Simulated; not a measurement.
# Au2ErSi2, a composed functional: a self-consistent calculation at fixed positions

Program: an electronic-structure code (development build), plane waves with its own PAW datasets. The cell is strained, with displaced atoms. It was generated, and needn't be a real material.

## Input

Lengths are in Å, energies in eV and positions fractional. Keys for the starting density, mixing and convergence are left out.

```yaml
crystal:
  lattice:
    - [-0.089584, 4.100406, 0.003697]
    - [4.184166, -0.089584, 0.080599]
    - [1.95072, 2.000982, -5.104595]
  atoms:
    - { symbol: Au, position: [0.757533, 0.218794, 0.543271] }
    - { symbol: Au, position: [0.286035, 0.752533, 0.533869] }
    - { symbol: Er, position: [0.964985, 0.004, 0.983585] }
    - { symbol: Si, position: [0.358015, 0.366248, 0.24539] }
    - { symbol: Si, position: [0.636985, 0.653486, 0.79833] }
kpoints:
  mp_grid: { grid: [5, 5, 4], shift: [0.0, 0.5, 0.5] }
magnetization:
  spin_polarized: false
scf:
  occupations: { method: methfessel_paxton, width: 0.0636 }
  lower_state_search: "off"
hamiltonian:
  pseudopotentials: { kind: paw }
  xc: { exchange: { pbe: 0.77, b88: 0.23 }, correlation: pbe }
basis:
  ecutwfc: 420
```

## Result

- Free energy: -39685.2444 eV per cell, -7937.0489 eV per atom (its zero depends on the PAW datasets)
- Energy extrapolated to zero smearing: -39685.2440 eV per cell
- Valence electrons: 68
- k-points at the start of the run: 50
- Spin: not polarised

Electrons near each atom are the smooth valence density's integral over a sphere (radii in Å: Au 1.40, Er 1.40, Si 1.40). The spheres may overlap, only waves up to 11 Å⁻¹ are summed, and the values aren't ionic charges.

| Atom | Electrons |
|---|---|
| Au 1 | 18.21 |
| Au 2 | 18.15 |
| Er 3 | 20.10 |
| Si 4 | 3.60 |
| Si 5 | 3.96 |

Long-wave Fourier components of the smooth valence density, as its integral over the cell times exp(-iG·r), in electrons:

| h k l | d, Å | Re | Im |
|---|---|---|---|
| 0 0 1 | 5.144 | -11.4 | 9.46 |
| 0 1 0 | 3.924 | 17.5 | 0.02 |
| 0 1 1 | 3.821 | 11.3 | 2.30 |
| 1 0 0 | 3.811 | 11.4 | 3.97 |
| 1 0 1 | 3.803 | 14.1 | 5.11 |
| 1 -1 0 | 2.991 | -6.51 | 9.01 |
| 1 1 1 | 2.864 | -6.11 | 10.2 |
| 0 1 -1 | 2.702 | 11.7 | -2.61 |
| 1 0 -1 | 2.634 | 16.4 | 1.93 |
| 1 0 2 | 2.626 | 11.9 | 5.76 |
| 1 -1 1 | 2.614 | 30.8 | -4.73 |
| 0 1 2 | 2.603 | 14.1 | 1.90 |
| 0 0 2 | 2.572 | 29.3 | -6.30 |
| 1 -1 -1 | 2.558 | 33.0 | 2.14 |

This state isn't known to be the ground state.
